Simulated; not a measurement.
# Pd2Dy2Se4, PBE: a self-consistent calculation at fixed positions

Program: an electronic-structure code (development build), plane waves with its own PAW datasets. The cell is a known structure type with other elements put in, at an estimated volume. It was generated, and needn't be a real material.

## Input

Lengths are in Å, energies in eV and positions fractional. Keys for the starting density, mixing and convergence are left out.

```yaml
crystal:
  lattice:
    - [0.0, 5.9363391, 0.0]
    - [5.9363391, 0.0, 0.0]
    - [2.96816904, 2.96816904, -5.91922731]
  atoms:
    - { symbol: Pd, position: [0.0, 0.0, 0.0] }
    - { symbol: Pd, position: [0.75, 0.25, 0.5] }
    - { symbol: Dy, position: [0.5, 0.5, 0.0] }
    - { symbol: Dy, position: [0.25, 0.75, 0.5] }
    - { symbol: Se, position: [0.375, 0.367, 0.75] }
    - { symbol: Se, position: [0.633, 0.125, 0.25] }
    - { symbol: Se, position: [0.875, 0.883, 0.75] }
    - { symbol: Se, position: [0.117, 0.625, 0.25] }
kpoints:
  mp_grid: { grid: [4, 4, 3], shift: [0.0, 0.0, 0.5] }
magnetization:
  spin_polarized: true
scf:
  occupations: { method: methfessel_paxton, width: 0.1759 }
hamiltonian:
  pseudopotentials: { kind: paw }
  xc: pbe
basis:
  ecutwfc: 420
```

## Result

- Free energy: -57038.6938 eV per cell, -7129.8367 eV per atom (its zero depends on the PAW datasets)
- Energy extrapolated to zero smearing: -57038.6907 eV per cell
- Valence electrons: 140
- k-points at the start of the run: 26 (the crystal's symmetry wasn't imposed)
- Spin: collinear
- Total spin moment of the cell: about 0.0 μB

Electrons near each atom are the smooth valence density's integral over a sphere (radii in Å: Pd 1.40, Dy 1.40, Se 1.40). The spheres may overlap, only waves up to 11 Å⁻¹ are summed, and the values aren't ionic charges. The spin moments are the program's own, from other spheres that don't overlap.

| Atom | Electrons | Spin moment, μB |
|---|---|---|
| Pd 1 | 17.27 | 0.00 |
| Pd 2 | 17.27 | 0.00 |
| Dy 3 | 18.09 | -4.72 |
| Dy 4 | 18.09 | 4.72 |
| Se 5 | 15.30 | 0.00 |
| Se 6 | 15.30 | 0.00 |
| Se 7 | 15.30 | 0.00 |
| Se 8 | 15.30 | 0.00 |

Long-wave Fourier components of the smooth valence density, as its integral over the cell times exp(-iG·r), in electrons:

| h k l | d, Å | Re | Im |
|---|---|---|---|
| 0 1 0 | 5.307 | -0.18 | 0.18 |
| 1 0 0 | 5.307 | -0.19 | -0.19 |
| 0 1 1 | 5.307 | -0.18 | -0.18 |
| 1 0 1 | 5.307 | -0.19 | 0.19 |
| 1 1 0 | 3.424 | 52.9 | 47.3 |
| 1 -1 1 | 3.424 | 52.9 | 47.3 |
| 1 -1 -1 | 3.424 | 52.9 | -47.3 |
| 1 1 2 | 3.424 | 52.9 | -47.3 |
| 0 1 -1 | 3.286 | -1.77 | -1.77 |
| 1 0 -1 | 3.286 | -1.78 | 1.78 |
| 0 1 2 | 3.286 | -1.77 | 1.77 |
| 1 0 2 | 3.286 | -1.78 | -1.78 |
| 0 2 1 | 2.968 | 4.92 | 0.00 |
| 2 0 1 | 2.968 | 4.93 | 0.00 |

This state isn't known to be the ground state. An open f shell has many self-consistent states, and a run often ends in a higher one.
